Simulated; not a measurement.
# PbDy, PBE: a self-consistent calculation at fixed positions

Program: an electronic-structure code (development build), plane waves with its own PAW datasets. The cell is a known structure type with other elements put in, at an estimated volume. It was generated, and needn't be a real material.

## Input

Lengths are in Å, energies in eV and positions fractional. Keys for the starting density, mixing and convergence are left out.

```yaml
crystal:
  lattice:
    - [0.0, 3.136488, 3.136488]
    - [3.136488, 0.0, 3.136488]
    - [3.136488, 3.136488, 0.0]
  atoms:
    - { symbol: Pb, position: [0.0, 0.0, 0.0] }
    - { symbol: Dy, position: [0.5, 0.5, 0.5] }
kpoints:
  mp_grid: { grid: [5, 5, 5], shift: [0.0, 0.0, 0.0] }
magnetization:
  spin_polarized: false
scf:
  occupations: { method: gaussian, width: 0.0165 }
  lower_state_search: "off"
hamiltonian:
  pseudopotentials: { kind: paw }
  xc: pbe
basis:
  ecutwfc: 420
```

## Result

- Free energy: -22508.2650 eV per cell, -11254.1325 eV per atom (its zero depends on the PAW datasets)
- Energy extrapolated to zero smearing: -22508.2607 eV per cell
- Valence electrons: 34
- k-points at the start of the run: 10
- Spin: not polarised

Electrons near each atom are the smooth valence density's integral over a sphere (radii in Å: Pb 1.40, Dy 1.40). The spheres may overlap, only waves up to 11 Å⁻¹ are summed, and the values aren't ionic charges.

| Atom | Electrons |
|---|---|
| Pb 1 | 12.22 |
| Dy 2 | 17.89 |

Long-wave Fourier components of the smooth valence density, as its integral over the cell times exp(-iG·r), in electrons:

| h k l | d, Å | Re | Im |
|---|---|---|---|
| 0 0 1 | 3.622 | -5.29 | 0.00 |
| 0 1 0 | 3.622 | -5.29 | 0.00 |
| 1 0 0 | 3.622 | -5.29 | 0.00 |
| 1 1 1 | 3.622 | -5.29 | 0.00 |
| 0 1 1 | 3.136 | 20.8 | 0.00 |
| 1 0 1 | 3.136 | 20.8 | 0.00 |
| 1 1 0 | 3.136 | 20.8 | 0.00 |
| 0 1 -1 | 2.218 | 14.8 | 0.00 |
| 1 0 -1 | 2.218 | 14.8 | 0.00 |
| 1 1 2 | 2.218 | 14.8 | 0.00 |
| 1 2 1 | 2.218 | 14.8 | 0.00 |
| 1 -1 0 | 2.218 | 14.8 | 0.00 |
| 2 1 1 | 2.218 | 14.8 | 0.00 |
| 0 1 2 | 1.891 | -4.34 | 0.00 |

A later search on this cell and these settings reached a state 10 meV per atom lower, so the state above isn't the ground state.
